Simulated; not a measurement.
# RhOs, a composed functional: a self-consistent calculation at fixed positions

Program: an electronic-structure code (development build), plane waves with its own PAW datasets. The cell is a known structure type with other elements put in, then strained and with its atoms displaced. It was generated, and needn't be a real material.

## Input

Lengths are in Å, energies in eV and positions fractional. Keys for the starting density, mixing and convergence are left out.

```yaml
crystal:
  lattice:
    - [2.970564, 0.001986, -0.000782]
    - [0.001986, 2.966958, -0.000412]
    - [-0.000782, -0.000412, 2.967657]
  atoms:
    - { symbol: Rh, position: [0.942164, 0.940066, 0.001683], spin: 1.0 }
    - { symbol: Os, position: [0.394834, 0.430623, 0.437576], spin: 2.0 }
kpoints:
  mp_grid: { grid: [4, 4, 4], shift: [0, 0, 0] }
magnetization:
  spin_polarized: true
scf:
  occupations: { method: fermi_dirac }
hamiltonian:
  pseudopotentials: { kind: paw }
  xc:
    exchange: pbe
    correlation: pbe
    exx: { coeff: 0.276, omega: 0.313 }
basis:
  ecutwfc: 420
```

## Result

The hybrid ran on the mesh above. Its free energy and density were then corrected to a 6×6×6 mesh, by adding the change that a PBE run showed between the two meshes.

- Free energy: -17789.1947 eV per cell, -8894.5973 eV per atom (its zero depends on the PAW datasets)
- Valence electrons: 33
- k-points at the start of the run: 36
- Spin: collinear, with every site's spin moment under 0.01 μB

Electrons near each atom are the smooth valence density's integral over a sphere (radii in Å: Rh 1.40, Os 1.40). The spheres may overlap, only waves up to 11 Å⁻¹ are summed, and the values aren't ionic charges.

| Atom | Electrons |
|---|---|
| Rh 1 | 17.04 |
| Os 2 | 15.25 |

Long-wave Fourier components of the smooth valence density, as its integral over the cell times exp(-iG·r), in electrons:

| h k l | d, Å | Re | Im |
|---|---|---|---|
| 1 0 0 | 2.971 | 2.89 | -1.75 |
| 0 0 1 | 2.968 | 2.37 | -3.59 |
| 0 1 0 | 2.967 | 1.78 | 0.12 |
| 1 1 0 | 2.101 | 7.81 | 9.73 |
| 1 0 -1 | 2.100 | 12.0 | 4.08 |
| 1 0 1 | 2.099 | 9.45 | 7.26 |
| 0 1 -1 | 2.099 | 12.1 | 2.94 |
| 0 1 1 | 2.098 | 10.4 | 6.61 |
| 1 -1 0 | 2.098 | 12.5 | 1.13 |
| 1 1 -1 | 1.715 | 0.91 | 1.07 |
| 1 1 1 | 1.714 | 3.45 | -0.27 |
| 1 -1 -1 | 1.713 | 1.44 | 0.59 |
| 1 -1 1 | 1.713 | 2.06 | -2.22 |
| 2 0 0 | 1.485 | 3.39 | 4.88 |

This state isn't known to be the ground state.
